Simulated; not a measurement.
# K2Li2S2O8, a composed functional: a self-consistent calculation at fixed positions

Program: an electronic-structure code (development build), plane waves with its own PAW datasets. The cell is disordered. It was generated, and needn't be a real material.

## Input

Lengths are in Å, energies in eV and positions fractional. Keys for the starting density, mixing and convergence are left out.

```yaml
crystal:
  lattice:
    - [6.198167, 1.251187, 0.816959]
    - [0.087958, 5.778599, 0.665497]
    - [-0.675765, -0.75019, 6.214404]
  atoms:
    - { symbol: K, position: [0.594184, 0.804574, 0.525729] }
    - { symbol: K, position: [0.806851, 0.470308, 0.021722] }
    - { symbol: Li, position: [0.282869, 0.535745, 0.862776] }
    - { symbol: Li, position: [0.115854, 0.704839, 0.472505] }
    - { symbol: S, position: [0.936154, 0.996057, 0.769429] }
    - { symbol: S, position: [0.766067, 0.262324, 0.489058] }
    - { symbol: O, position: [0.217485, 0.023302, 0.310667] }
    - { symbol: O, position: [0.135969, 0.048707, 0.026929] }
    - { symbol: O, position: [0.544414, 0.119953, 0.174283] }
    - { symbol: O, position: [0.476133, 0.422045, 0.310695] }
    - { symbol: O, position: [0.246482, 0.312209, 0.181863] }
    - { symbol: O, position: [0.397515, 0.787344, 0.109835] }
    - { symbol: O, position: [0.947759, 0.877193, 0.164469] }
    - { symbol: O, position: [0.135924, 0.301846, 0.475486] }
kpoints:
  mp_grid: { grid: [3, 3, 3], shift: [0.5, 0.5, 0.0] }
magnetization:
  spin_polarized: false
scf:
  occupations: { method: fermi_dirac, width: 0.1145 }
  lower_state_search: "off"
hamiltonian:
  pseudopotentials: { kind: paw }
  xc: { exchange: r2scan, correlation: pbe }
basis:
  ecutwfc: 500
```

## Result

- Free energy: -9824.8462 eV per cell, -701.7747 eV per atom (its zero depends on the PAW datasets)
- Energy extrapolated to zero smearing: -9824.6213 eV per cell
- Valence electrons: 84
- k-points at the start of the run: 14
- Spin: not polarised

Electrons near each atom are the smooth valence density's integral over a sphere (radii in Å: K 1.40, Li 1.40, S 1.32, O 0.95). The spheres may overlap, only waves up to 11 Å⁻¹ are summed, and the values aren't ionic charges.

| Atom | Electrons |
|---|---|
| K 1 | 7.86 |
| K 2 | 7.84 |
| Li 3 | 2.24 |
| Li 4 | 2.50 |
| S 5 | 5.11 |
| S 6 | 5.01 |
| O 7 | 5.27 |
| O 8 | 5.27 |
| O 9 | 5.21 |
| O 10 | 5.33 |
| O 11 | 5.26 |
| O 12 | 5.31 |
| O 13 | 5.31 |
| O 14 | 5.32 |

Long-wave Fourier components of the smooth valence density, as the integral over the cell of the density times exp(-iG·r), in electrons:

| h k l | d, Å | Re | Im |
|---|---|---|---|
| 0 0 1 | 6.296 | 2.82 | -24.7 |
| 1 0 0 | 6.213 | 1.33 | -6.11 |
| 0 1 0 | 5.669 | 8.12 | -6.12 |
| 1 1 0 | 4.752 | 2.05 | -8.30 |
| 1 0 1 | 4.423 | -6.12 | 5.39 |
| 1 0 -1 | 4.422 | 14.7 | -9.40 |
| 0 1 -1 | 4.228 | 7.90 | 4.53 |
| 0 1 1 | 4.198 | -4.70 | -0.91 |
| 1 1 -1 | 3.803 | 4.16 | -4.80 |
| 1 -1 0 | 3.786 | 9.90 | -0.69 |
| 1 1 1 | 3.783 | 5.62 | -0.19 |
| 1 -1 1 | 3.252 | -9.80 | -14.3 |
| 1 -1 -1 | 3.238 | 7.90 | -6.17 |
| 0 0 2 | 3.148 | 7.04 | -9.04 |

This state isn't known to be the ground state.
